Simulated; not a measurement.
# In4Li4O8, PBE: a self-consistent calculation at fixed positions

Program: an electronic-structure code (development build), plane waves with its own PAW datasets. The cell is a crystal's, with a point defect. It was generated, and needn't be a real material.

## Input

Lengths are in Å, energies in eV and positions fractional. Keys for the starting density, mixing and convergence are left out.

```yaml
crystal:
  lattice:
    - [-2.249539, 2.226206, 4.688552]
    - [4.451748, -0.040857, -0.003032]
    - [2.167826, 6.395811, -4.594372]
  atoms:
    - { symbol: In, position: [0.004941, 0.990338, 0.991457] }
    - { symbol: In, position: [0.5137, 0.013507, 0.490356] }
    - { symbol: In, position: [0.144345, 0.255739, 0.6326] }
    - { symbol: Li, position: [0.618252, 0.246228, 0.122752] }
    - { symbol: Li, position: [0.236172, 0.514825, 0.243215] }
    - { symbol: In, position: [0.741204, 0.480238, 0.744043] }
    - { symbol: Li, position: [0.371367, 0.756497, 0.874892] }
    - { symbol: Li, position: [0.863159, 0.729829, 0.377806] }
    - { symbol: O, position: [0.367554, 0.269238, 0.874971] }
    - { symbol: O, position: [0.870922, 0.233415, 0.374152] }
    - { symbol: O, position: [0.000448, 0.498573, 6.7e-05] }
    - { symbol: O, position: [0.494636, 0.52197, 0.487916] }
    - { symbol: O, position: [0.250162, 0.982164, 0.250199] }
    - { symbol: O, position: [0.75028, 0.001846, 0.745434] }
    - { symbol: O, position: [0.132281, 0.741601, 0.622392] }
    - { symbol: O, position: [0.61696, 0.743156, 0.114958] }
kpoints:
  mp_grid: { grid: [4, 5, 3], shift: [0.0, 0.0, 0.5] }
magnetization:
  spin_polarized: false
scf:
  occupations: { method: fermi_dirac }
  lower_state_search: "off"
hamiltonian:
  pseudopotentials: { kind: paw }
  xc: pbe
basis:
  ecutwfc: 420
```

## Result

- Free energy: -27753.2700 eV per cell, -1734.5794 eV per atom (its zero depends on the PAW datasets)
- Energy extrapolated to zero smearing: -27753.2477 eV per cell
- Valence electrons: 112
- k-points at the start of the run: 31
- Spin: not polarised

Electrons near each atom are the smooth valence density's integral over a sphere (radii in Å: In 1.40, Li 1.40, O 0.95). The spheres may overlap, only waves up to 11 Å⁻¹ are summed, and the values aren't ionic charges.

| Atom | Electrons |
|---|---|
| In 1 | 11.55 |
| In 2 | 11.64 |
| In 3 | 11.68 |
| Li 4 | 2.95 |
| Li 5 | 3.04 |
| In 6 | 11.57 |
| Li 7 | 3.11 |
| Li 8 | 2.97 |
| O 9 | 5.66 |
| O 10 | 5.58 |
| O 11 | 5.63 |
| O 12 | 5.66 |
| O 13 | 5.63 |
| O 14 | 5.73 |
| O 15 | 5.65 |
| O 16 | 5.52 |

Long-wave Fourier components of the smooth valence density, as the integral over the cell of the density times exp(-iG·r), in electrons:

| h k l | d, Å | Re | Im |
|---|---|---|---|
| 0 0 1 | 7.760 | -6.09 | 15.1 |
| 1 0 0 | 5.095 | 3.88 | 1.39 |
| 1 0 -1 | 4.663 | 14.8 | -1.96 |
| 1 -1 -1 | 4.019 | 7.96 | -9.22 |
| 0 1 0 | 4.015 | 6.07 | -6.84 |
| 1 0 1 | 3.945 | 8.44 | 6.11 |
| 1 -1 0 | 3.906 | 3.99 | -1.30 |
| 0 0 2 | 3.880 | 6.75 | -5.13 |
| 0 1 1 | 3.848 | 6.60 | -2.05 |
| 1 0 -2 | 3.397 | 4.23 | -0.85 |
| 0 1 -1 | 3.338 | -6.55 | 11.6 |
| 1 -1 -2 | 3.306 | -2.20 | 9.29 |
| 1 -1 1 | 3.126 | 11.8 | 1.02 |
| 0 1 2 | 3.068 | 11.2 | 4.20 |

This state isn't known to be the ground state.
